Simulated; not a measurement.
# Li4Cd2As4, a composed functional: a self-consistent calculation at fixed positions

Program: an electronic-structure code (development build), plane waves with its own PAW datasets. The cell is a known structure type with other elements put in, at an estimated volume. It was generated, and needn't be a real material.

## Input

Lengths are in Å, energies in eV and positions fractional. Keys for the starting density, mixing and convergence are left out.

```yaml
crystal:
  lattice:
    - [3.907972, 0.0, 0.0]
    - [1.953986, -7.429358, 0.0]
    - [0.0, 0.0, -6.670337]
  atoms:
    - { symbol: Li, position: [0.29708, 0.40584, 0.39476] }
    - { symbol: Li, position: [0.70292, 0.59416, 0.89476] }
    - { symbol: Li, position: [0.46603, 0.06794, 0.73448] }
    - { symbol: Li, position: [0.53397, 0.93206, 0.23448] }
    - { symbol: Cd, position: [0.09575, 0.8085, 0.57788] }
    - { symbol: Cd, position: [0.90425, 0.1915, 0.07788] }
    - { symbol: As, position: [0.06294, 0.87412, 0.94128] }
    - { symbol: As, position: [0.93706, 0.12588, 0.44128] }
    - { symbol: As, position: [0.32509, 0.34982, 0.98596] }
    - { symbol: As, position: [0.67491, 0.65018, 0.48596] }
kpoints:
  mp_grid: { grid: [3, 2, 2], shift: [0, 0, 0] }
magnetization:
  spin_polarized: false
scf:
  occupations: { method: fermi_dirac, width: 0.065 }
hamiltonian:
  pseudopotentials: { kind: paw }
  xc:
    exchange: pbe
    correlation: pbe
    exx: { coeff: 0.108, omega: 0.205 }
basis:
  ecutwfc: 420
```

## Result

The hybrid ran on the mesh above. Its free energy and density were then corrected to a 5×3×3 mesh, by adding the change that a PBE run showed between the two meshes.

- Free energy: -36757.5369 eV per cell, -3675.7537 eV per atom (its zero depends on the PAW datasets)
- Valence electrons: 112
- k-points at the start of the run: 8
- Spin: not polarised

Electrons near each atom are the smooth valence density's integral over a sphere (radii in Å: Li 1.40, Cd 1.40, As 1.40). The spheres may overlap, only waves up to 11 Å⁻¹ are summed, and the values aren't ionic charges.

| Atom | Electrons |
|---|---|
| Li 1 | 2.57 |
| Li 2 | 2.57 |
| Li 3 | 2.70 |
| Li 4 | 2.70 |
| Cd 5 | 19.24 |
| Cd 6 | 19.24 |
| As 7 | 14.06 |
| As 8 | 14.06 |
| As 9 | 14.24 |
| As 10 | 14.24 |

Long-wave Fourier components of the smooth valence density, as its integral over the cell times exp(-iG·r), in electrons:

| h k l | d, Å | Re | Im |
|---|---|---|---|
| 0 1 0 | 7.429 | 17.0 | 0.00 |
| 0 1 1 | 4.963 | -19.2 | -29.4 |
| 0 1 -1 | 4.963 | 19.2 | -29.4 |
| 1 0 0 | 3.779 | 30.6 | 0.00 |
| 1 1 0 | 3.779 | 30.6 | 0.00 |
| 0 2 0 | 3.715 | -25.7 | 0.00 |
| 0 0 2 | 3.335 | 50.2 | -2.58 |
| 1 0 1 | 3.288 | 10.7 | -9.45 |
| 1 0 -1 | 3.288 | -10.7 | -9.45 |
| 1 1 1 | 3.288 | -10.7 | 9.43 |
| 1 1 -1 | 3.288 | 10.7 | 9.43 |
| 0 2 1 | 3.245 | -13.3 | 20.5 |
| 0 2 -1 | 3.245 | 13.3 | 20.5 |
| 1 2 0 | 3.068 | 21.4 | 0.00 |

This state isn't known to be the ground state.
